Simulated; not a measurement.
# Ge2Ag4S8Ba2, LDA: a self-consistent calculation at fixed positions

Program: an electronic-structure code (development build), plane waves with its own PAW datasets. The cell is a slab in vacuum. It was generated, and needn't be a real material.

## Input

Lengths are in Å, energies in eV and positions fractional. Keys for the starting density, mixing and convergence are left out.

```yaml
crystal:
  lattice:
    - [6.322423, 0.0, 0.0]
    - [-2.614051, -5.743415, 0.0]
    - [0.0, 0.0, 28.314919]
  atoms:
    - { symbol: Ge, position: [0.55366, 0.438188, 0.33943199] }
    - { symbol: Ge, position: [0.945817, 0.959989, 0.52434856] }
    - { symbol: Ag, position: [0.906492, 0.05998, 0.3821912] }
    - { symbol: Ag, position: [0.294565, 0.562467, 0.57080225] }
    - { symbol: Ag, position: [0.597021, 0.307394, 0.47958611] }
    - { symbol: Ag, position: [0.976249, 0.810474, 0.66468872] }
    - { symbol: S, position: [0.913368, 0.430671, 0.33951945] }
    - { symbol: S, position: [0.323699, 0.979142, 0.53137915] }
    - { symbol: S, position: [0.583998, 0.802806, 0.33531128] }
    - { symbol: S, position: [0.9552, 0.296148, 0.52334466] }
    - { symbol: S, position: [0.792405, 0.774864, 0.46042318] }
    - { symbol: S, position: [0.154247, 0.275322, 0.6478704] }
    - { symbol: S, position: [0.339456, 0.213863, 0.4026361] }
    - { symbol: S, position: [0.716843, 0.736684, 0.59391095] }
    - { symbol: Ba, position: [0.247853, 0.676355, 0.43206651] }
    - { symbol: Ba, position: [0.638085, 0.193129, 0.62314162] }
kpoints:
  mp_grid: { grid: [3, 3, 1], shift: [0.5, 0.5, 0.0] }
magnetization:
  spin_polarized: false
scf:
  occupations: { method: fermi_dirac }
hamiltonian:
  pseudopotentials: { kind: paw }
  xc: lda
basis:
  ecutwfc: 420
```

## Result

- Free energy: -56785.8837 eV per cell, -3549.1177 eV per atom (its zero depends on the PAW datasets)
- Energy extrapolated to zero smearing: -56785.8268 eV per cell
- Valence electrons: 172
- k-points at the start of the run: 5
- Spin: not polarised

Electrons near each atom are the smooth valence density's integral over a sphere (radii in Å: Ge 1.40, Ag 1.40, S 1.32, Ba 1.40). The spheres may overlap, only waves up to 11 Å⁻¹ are summed, and the values aren't ionic charges.

| Atom | Electrons |
|---|---|
| Ge 1 | 12.94 |
| Ge 2 | 13.31 |
| Ag 3 | 18.01 |
| Ag 4 | 17.99 |
| Ag 5 | 17.96 |
| Ag 6 | 17.88 |
| S 7 | 5.15 |
| S 8 | 5.26 |
| S 9 | 5.25 |
| S 10 | 5.45 |
| S 11 | 5.34 |
| S 12 | 5.11 |
| S 13 | 5.27 |
| S 14 | 5.25 |
| Ba 15 | 7.31 |
| Ba 16 | 7.31 |

Long-wave Fourier components of the smooth valence density, as its integral over the cell times exp(-iG·r), in electrons:

| h k l | d, Å | Re | Im |
|---|---|---|---|
| 0 0 1 | 28.315 | -134 | -2.61 |
| 0 0 2 | 14.158 | 49.2 | 2.02 |
| 0 0 3 | 9.438 | 17.9 | 2.46 |
| 0 0 4 | 7.079 | -29.0 | -8.79 |
| 1 0 0 | 5.754 | 10.8 | 14.8 |
| 0 1 0 | 5.743 | 1.45 | -3.25 |
| 0 0 5 | 5.663 | -1.85 | 13.8 |
| 1 0 1 | 5.639 | 7.29 | 7.07 |
| 1 0 -1 | 5.639 | -18.4 | -25.1 |
| 0 1 1 | 5.629 | -18.9 | 10.3 |
| 0 1 -1 | 5.629 | 14.8 | 1.04 |
| 1 0 2 | 5.331 | -22.7 | -16.3 |
| 1 0 -2 | 5.331 | 12.1 | 11.1 |
| 0 1 2 | 5.322 | 23.6 | -8.88 |

This state isn't known to be the ground state.
